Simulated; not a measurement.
# Cl10Pa2, r2SCAN: a self-consistent calculation at fixed positions

Program: an electronic-structure code (development build), plane waves with its own PAW datasets. The cell is strained, with displaced atoms. It was generated, and needn't be a real material.

## Input

Lengths are in Å, energies in eV and positions fractional. Keys for the starting density, mixing and convergence are left out.

```yaml
crystal:
  lattice:
    - [4.158766, 5.947366, -0.142508]
    - [4.112052, -5.914563, 0.162963]
    - [2.283158, 0.226057, -8.316904]
  atoms:
    - { symbol: Cl, position: [0.288564, 0.741587, 0.719877] }
    - { symbol: Cl, position: [0.614072, 0.283802, 0.324256] }
    - { symbol: Cl, position: [0.372123, 0.274258, 0.695329] }
    - { symbol: Cl, position: [0.726331, 0.626448, 0.817095] }
    - { symbol: Cl, position: [0.630412, 0.770491, 0.338735] }
    - { symbol: Cl, position: [0.249798, 0.397008, 0.133384] }
    - { symbol: Cl, position: [0.158173, 0.848503, 0.449971] }
    - { symbol: Cl, position: [0.125452, 0.854889, 0.061814] }
    - { symbol: Cl, position: [0.858103, 0.140734, 0.52025] }
    - { symbol: Cl, position: [0.865076, 0.161413, 0.933726] }
    - { symbol: Pa, position: [0.115083, 0.95319, 0.750723] }
    - { symbol: Pa, position: [0.954342, 0.108598, 0.243746] }
kpoints:
  mp_grid: { grid: [3, 3, 2], shift: [0.5, 0.5, 0.5] }
magnetization:
  spin_polarized: false
scf:
  occupations: { method: fermi_dirac }
  lower_state_search: "off"
hamiltonian:
  pseudopotentials: { kind: paw }
  xc: r2scan
basis:
  ecutwfc: 500
```

## Result

- Free energy: -38171.6246 eV per cell, -3180.9687 eV per atom (its zero depends on the PAW datasets)
- Energy extrapolated to zero smearing: -38171.6149 eV per cell
- Valence electrons: 96
- k-points at the start of the run: 9
- Spin: not polarised

Electrons near each atom are the smooth valence density's integral over a sphere (radii in Å: Cl 1.28, Pa 1.40). The spheres may overlap, only waves up to 11 Å⁻¹ are summed, and the values aren't ionic charges.

| Atom | Electrons |
|---|---|
| Cl 1 | 6.36 |
| Cl 2 | 6.12 |
| Cl 3 | 6.31 |
| Cl 4 | 6.12 |
| Cl 5 | 6.15 |
| Cl 6 | 6.29 |
| Cl 7 | 6.18 |
| Cl 8 | 6.21 |
| Cl 9 | 6.29 |
| Cl 10 | 6.16 |
| Pa 11 | 9.72 |
| Pa 12 | 9.61 |

Long-wave Fourier components of the smooth valence density, as its integral over the cell times exp(-iG·r), in electrons:

| h k l | d, Å | Re | Im |
|---|---|---|---|
| 0 0 1 | 8.314 | -2.93 | 1.12 |
| 0 1 0 | 6.638 | 20.7 | -2.56 |
| 1 0 0 | 6.601 | 16.9 | -5.37 |
| 1 0 1 | 5.928 | 16.9 | -3.54 |
| 1 -1 0 | 5.925 | 12.7 | -1.56 |
| 0 1 1 | 5.744 | -14.4 | -0.85 |
| 1 -1 1 | 4.948 | 18.4 | 1.86 |
| 0 1 -1 | 4.766 | 4.26 | -0.73 |
| 1 -1 -1 | 4.711 | -9.93 | 1.92 |
| 1 0 -1 | 4.644 | -3.18 | -1.66 |
| 0 0 2 | 4.157 | -15.8 | 3.89 |
| 1 1 1 | 4.034 | 1.65 | 0.10 |
| 1 1 0 | 3.990 | 26.9 | -3.12 |
| 1 0 2 | 3.987 | -13.7 | 0.29 |

This state isn't known to be the ground state.
